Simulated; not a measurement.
# CsH2, revPBE: a self-consistent calculation at fixed positions

Program: an electronic-structure code (development build), plane waves with its own PAW datasets. The system is an isolated atom, molecule or cluster in a periodic box.

## Input

Lengths are in Å, energies in eV and positions fractional. Keys for the starting density, mixing and convergence are left out.

```yaml
crystal:
  lattice:
    - [14.037068, 0.0, 0.0]
    - [0.0, 11.423134, 0.0]
    - [0.0, 0.0, 13.034135]
  atoms:
    - { symbol: Cs, position: [0.498074657, 0.500008539, 0.502190121] }
    - { symbol: H, position: [0.644286633, 0.562889438, 0.383084327] }
    - { symbol: H, position: [0.355713367, 0.437110562, 0.616915673] }
kpoints:
  mp_grid: { grid: [1, 1, 1], shift: [0.0, 0.0, 0.0] }
magnetization:
  spin_polarized: false
scf:
  occupations: { method: fermi_dirac, width: 0.0161 }
  lower_state_search: "off"
hamiltonian:
  pseudopotentials: { kind: paw }
  xc: revpbe
basis:
  ecutwfc: 420
```

## Result

- Free energy: -5706.6289 eV per cell, -1902.2096 eV per atom (its zero depends on the PAW datasets)
- Energy extrapolated to zero smearing: -5706.6177 eV per cell
- Valence electrons: 11
- k-points at the start of the run: 1
- Spin: not polarised

Electrons near each atom are the smooth valence density's integral over a sphere (radii in Å: Cs 1.40, H 0.66). The spheres may overlap, only waves up to 11 Å⁻¹ are summed, and the values aren't ionic charges.

| Atom | Electrons |
|---|---|
| Cs 1 | 6.68 |
| H 2 | 0.53 |
| H 3 | 0.54 |

Long-wave Fourier components of the smooth valence density, as its integral over the cell times exp(-iG·r), in electrons:

| h k l | d, Å | Re | Im |
|---|---|---|---|
| 1 0 0 | 14.037 | -9.50 | -0.10 |
| 0 0 1 | 13.034 | -9.77 | 0.11 |
| 0 1 0 | 11.423 | -10.1 | 0.00 |
| 1 0 1 | 9.551 | 9.99 | -0.01 |
| 1 0 -1 | 9.551 | 7.23 | 0.19 |
| 1 1 0 | 8.860 | 8.00 | 0.09 |
| 1 -1 0 | 8.860 | 9.56 | 0.09 |
| 0 1 1 | 8.591 | 9.67 | -0.10 |
| 0 1 -1 | 8.591 | 8.35 | 0.10 |
| 1 1 1 | 7.327 | -9.03 | 0.01 |
| 1 1 -1 | 7.327 | -5.82 | -0.18 |
| 1 -1 1 | 7.327 | -9.35 | 0.01 |
| 1 -1 -1 | 7.327 | -7.74 | -0.18 |
| 2 0 0 | 7.019 | 6.26 | 0.17 |

This state isn't known to be the ground state.
